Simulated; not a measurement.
# TiSi15C16, r2SCAN: a self-consistent calculation at fixed positions

Program: an electronic-structure code (development build), plane waves with its own PAW datasets. The cell is a crystal's, with a point defect. It was generated, and needn't be a real material.

## Input

Lengths are in Å, energies in eV and positions fractional. Keys for the starting density, mixing and convergence are left out.

```yaml
crystal:
  lattice:
    - [-4.31956143, 4.31956143, 4.31956143]
    - [4.31956143, -4.31956143, 4.31956143]
    - [4.31956143, 4.31956143, -4.31956143]
  atoms:
    - { symbol: Ti, position: [0.0, 0.0, 0.0], spin: 1.0 }
    - { symbol: Si, position: [0.0, 0.25, 0.75] }
    - { symbol: Si, position: [0.0, 0.5, 0.5] }
    - { symbol: Si, position: [0.0, 0.75, 0.25] }
    - { symbol: Si, position: [0.25, 0.0, 0.75] }
    - { symbol: Si, position: [0.25, 0.25, 0.5] }
    - { symbol: Si, position: [0.25, 0.5, 0.25] }
    - { symbol: Si, position: [0.25, 0.75, 0.0] }
    - { symbol: Si, position: [0.5, 0.0, 0.5] }
    - { symbol: Si, position: [0.5, 0.25, 0.25] }
    - { symbol: Si, position: [0.5, 0.5, 0.0] }
    - { symbol: Si, position: [0.5, 0.75, 0.75] }
    - { symbol: Si, position: [0.75, 0.0, 0.25] }
    - { symbol: Si, position: [0.75, 0.25, 0.0] }
    - { symbol: Si, position: [0.75, 0.5, 0.75] }
    - { symbol: Si, position: [0.75, 0.75, 0.5] }
    - { symbol: C, position: [0.25, 0.25, 0.25] }
    - { symbol: C, position: [0.25, 0.5, 0.0] }
    - { symbol: C, position: [0.25, 0.75, 0.75] }
    - { symbol: C, position: [0.25, 0.0, 0.5] }
    - { symbol: C, position: [0.5, 0.25, 0.0] }
    - { symbol: C, position: [0.5, 0.5, 0.75] }
    - { symbol: C, position: [0.5, 0.75, 0.5] }
    - { symbol: C, position: [0.5, 0.0, 0.25] }
    - { symbol: C, position: [0.75, 0.25, 0.75] }
    - { symbol: C, position: [0.75, 0.5, 0.5] }
    - { symbol: C, position: [0.75, 0.75, 0.25] }
    - { symbol: C, position: [0.75, 0.0, 0.0] }
    - { symbol: C, position: [0.0, 0.25, 0.5] }
    - { symbol: C, position: [0.0, 0.5, 0.25] }
    - { symbol: C, position: [0.0, 0.75, 0.0] }
    - { symbol: C, position: [0.0, 0.0, 0.75] }
kpoints:
  mp_grid: { grid: [3, 3, 3], shift: [0.0, 0.0, 0.0] }
magnetization:
  spin_polarized: true
scf:
  occupations: { method: fermi_dirac }
hamiltonian:
  pseudopotentials: { kind: paw }
  xc: r2scan
basis:
  ecutwfc: 500
total_charge: -1
```

## Result

- Free energy: -16112.2597 eV per cell, -503.5081 eV per atom (its zero depends on the PAW datasets)
- Energy extrapolated to zero smearing: -16112.1857 eV per cell
- Valence electrons: 137
- k-points at the start of the run: 4
- Spin: collinear, with every site's spin moment under 0.01 μB

Electrons near each atom are the smooth valence density's integral over a sphere (radii in Å: Ti 1.40, Si 1.40, C 1.06). The spheres may overlap, only waves up to 11 Å⁻¹ are summed, and the values aren't ionic charges.

| Atom | Electrons |
|---|---|
| Ti 1 | 12.47 |
| Si 2 | 4.67 |
| Si 3 | 4.67 |
| Si 4 | 4.67 |
| Si 5 | 4.67 |
| Si 6 | 4.67 |
| Si 7 | 4.67 |
| Si 8 | 4.67 |
| Si 9 | 4.67 |
| Si 10 | 4.67 |
| Si 11 | 4.67 |
| Si 12 | 4.67 |
| Si 13 | 4.67 |
| Si 14 | 4.67 |
| Si 15 | 4.67 |
| Si 16 | 4.67 |
| C 17 | 4.39 |
| C 18 | 4.35 |
| C 19 | 4.35 |
| C 20 | 4.35 |
| C 21 | 4.35 |
| C 22 | 4.35 |
| C 23 | 4.35 |
| C 24 | 4.35 |
| C 25 | 4.35 |
| C 26 | 4.35 |
| C 27 | 4.35 |
| C 28 | 4.39 |
| C 29 | 4.35 |
| C 30 | 4.35 |
| C 31 | 4.39 |
| C 32 | 4.39 |

Long-wave Fourier components of the smooth valence density, as its integral over the cell times exp(-iG·r), in electrons:

| h k l | d, Å | Re | Im |
|---|---|---|---|
| 0 0 1 | 6.109 | 7.54 | 0.00 |
| 0 1 0 | 6.109 | 7.54 | 0.00 |
| 0 1 -1 | 6.109 | 7.54 | 0.00 |
| 1 0 0 | 6.109 | 7.54 | 0.00 |
| 1 0 -1 | 6.109 | 7.54 | 0.00 |
| 1 -1 0 | 6.109 | 7.54 | 0.00 |
| 1 1 -1 | 4.320 | 7.09 | 0.00 |
| 1 -1 1 | 4.320 | 7.09 | 0.00 |
| 1 -1 -1 | 4.320 | 7.09 | 0.00 |
| 1 0 -2 | 3.527 | 6.73 | 0.02 |
| 1 -2 0 | 3.527 | 6.73 | 0.02 |
| 2 -1 -1 | 3.527 | 6.73 | -0.02 |
| 0 1 1 | 3.527 | 6.73 | 0.02 |
| 0 1 -2 | 3.527 | 6.73 | 0.02 |

This state isn't known to be the ground state.
